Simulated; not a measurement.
# YbRe, PBE +U: a self-consistent calculation at fixed positions

Program: an electronic-structure code (development build), plane waves with its own PAW datasets. The cell is a known structure type with other elements put in, at an estimated volume. It was generated, and needn't be a real material.

## Input

Lengths are in Å, energies in eV and positions fractional. Keys for the starting density, mixing and convergence are left out.

```yaml
crystal:
  lattice:
    - [0.0, 2.66711658, 2.66711658]
    - [2.66711658, 0.0, 2.66711658]
    - [2.66711658, 2.66711658, 0.0]
  symmetry: { detect: false, time_reversal: true }
  atoms:
    - { symbol: Yb, position: [0.0, 0.0, 0.0], spin: 1.0 }
    - { symbol: Re, position: [0.5, 0.5, 0.5], spin: 2.0 }
kpoints:
  mp_grid: { grid: [6, 6, 6], shift: [0.0, 0.0, 0.0] }
magnetization:
  spin_polarized: true
scf:
  occupations: { method: fermi_dirac }
  lower_state_search: standard
hamiltonian:
  pseudopotentials: { kind: paw }
  xc: pbe
  hubbard:
    projectors: all-electron-ortho-atomic
    sites: [{ species: Yb, l: f, u_eff: 3.7 }]
basis:
  ecutwfc: 420
```

## Result

- Free energy: -24658.6808 eV per cell, -12329.3404 eV per atom (its zero depends on the PAW datasets)
- Energy extrapolated to zero smearing: -24658.6275 eV per cell
- Valence electrons: 39
- k-points at the start of the run: 112
- Spin: collinear, with every site's spin moment under 0.01 μB

Electrons near each atom are the smooth valence density's integral over a sphere (radii in Å: Yb 1.40, Re 1.40). The spheres may overlap, only waves up to 11 Å⁻¹ are summed, and the values aren't ionic charges.

| Atom | Electrons |
|---|---|
| Yb 1 | 22.74 |
| Re 2 | 13.75 |

Eigenvalues of the Hubbard occupation matrices (spin up; spin down):

- Yb 1 4f: 0.95 0.95 0.95 0.97 0.97 0.97 1.00; 0.95 0.95 0.95 0.97 0.97 0.97 1.00

Long-wave Fourier components of the smooth valence density, as its integral over the cell times exp(-iG·r), in electrons:

| h k l | d, Å | Re | Im |
|---|---|---|---|
| 1 1 1 | 3.080 | 8.26 | 0.00 |
| 0 0 1 | 3.080 | 8.26 | 0.00 |
| 0 1 0 | 3.080 | 8.26 | 0.00 |
| 1 0 0 | 3.080 | 8.26 | 0.00 |
| 0 1 1 | 2.667 | 22.4 | 0.00 |
| 1 0 1 | 2.667 | 22.4 | 0.00 |
| 1 1 0 | 2.667 | 22.4 | 0.00 |
| 1 2 1 | 1.886 | 15.1 | 0.00 |
| 2 1 1 | 1.886 | 15.1 | 0.00 |
| 0 1 -1 | 1.886 | 15.1 | 0.00 |
| 1 0 -1 | 1.886 | 15.1 | 0.00 |
| 1 1 2 | 1.886 | 15.1 | 0.00 |
| 1 -1 0 | 1.886 | 15.1 | 0.00 |
| 1 2 2 | 1.608 | 6.08 | 0.00 |

This state isn't known to be the ground state.
